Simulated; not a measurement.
# Mg3V3Pt3, PBE: a self-consistent calculation at fixed positions

Program: an electronic-structure code (development build), plane waves with its own PAW datasets. The cell is a known structure type with other elements put in, then strained and with its atoms displaced. It was generated, and needn't be a real material.

## Input

Lengths are in Å, energies in eV and positions fractional. Keys for the starting density, mixing and convergence are left out.

```yaml
crystal:
  lattice:
    - [6.905617, 0.007528, 0.014399]
    - [-3.446289, 5.951361, -0.014042]
    - [0.00798, -0.004379, 3.828646]
  atoms:
    - { symbol: Mg, position: [0.743587, 0.999615, 0.481305] }
    - { symbol: Mg, position: [0.264249, 0.230647, 0.496232] }
    - { symbol: Mg, position: [0.992736, 0.731725, 0.478586] }
    - { symbol: V, position: [0.455117, 0.037999, 0.011608] }
    - { symbol: V, position: [0.640858, 0.585879, 0.978498] }
    - { symbol: V, position: [0.99442, 0.414097, 0.968229] }
    - { symbol: Pt, position: [0.984901, 0.018228, 0.980199] }
    - { symbol: Pt, position: [0.339746, 0.705934, 0.586849] }
    - { symbol: Pt, position: [0.653175, 0.353433, 0.514355] }
kpoints:
  mp_grid: { grid: [3, 3, 5], shift: [0.5, 0.0, 0.0] }
magnetization:
  spin_polarized: false
scf:
  occupations: { method: fermi_dirac }
  lower_state_search: "off"
hamiltonian:
  pseudopotentials: { kind: paw }
  xc: pbe
basis:
  ecutwfc: 420
```

## Result

- Free energy: -52077.7472 eV per cell, -5786.4164 eV per atom (its zero depends on the PAW datasets)
- Energy extrapolated to zero smearing: -52077.5599 eV per cell
- Valence electrons: 123
- k-points at the start of the run: 23
- Spin: not polarised

Electrons near each atom are the smooth valence density's integral over a sphere (radii in Å: Mg 1.40, V 1.40, Pt 1.40). The spheres may overlap, only waves up to 11 Å⁻¹ are summed, and the values aren't ionic charges.

| Atom | Electrons |
|---|---|
| Mg 1 | 9.45 |
| Mg 2 | 9.38 |
| Mg 3 | 9.40 |
| V 4 | 11.90 |
| V 5 | 12.03 |
| V 6 | 11.83 |
| Pt 7 | 17.15 |
| Pt 8 | 16.98 |
| Pt 9 | 17.25 |

Long-wave Fourier components of the smooth valence density, as its integral over the cell times exp(-iG·r), in electrons:

| h k l | d, Å | Re | Im |
|---|---|---|---|
| 1 0 0 | 5.980 | -0.74 | 7.60 |
| 1 -1 0 | 5.968 | -1.32 | -5.85 |
| 0 1 0 | 5.955 | 2.35 | -1.84 |
| 0 0 1 | 3.829 | -6.08 | 10.0 |
| 2 -1 0 | 3.453 | 20.7 | 13.1 |
| 1 1 0 | 3.445 | 11.6 | -3.72 |
| 1 -2 0 | 3.439 | 17.8 | 13.6 |
| 1 -1 1 | 3.230 | 3.40 | 1.52 |
| 1 0 1 | 3.228 | 15.4 | 2.58 |
| 0 1 -1 | 3.224 | 11.3 | 1.07 |
| 1 0 -1 | 3.221 | 8.03 | 6.01 |
| 0 1 1 | 3.217 | 3.58 | -8.37 |
| 1 -1 -1 | 3.216 | 12.8 | 7.21 |
| 2 0 0 | 2.990 | 8.80 | -0.03 |

This state isn't known to be the ground state.
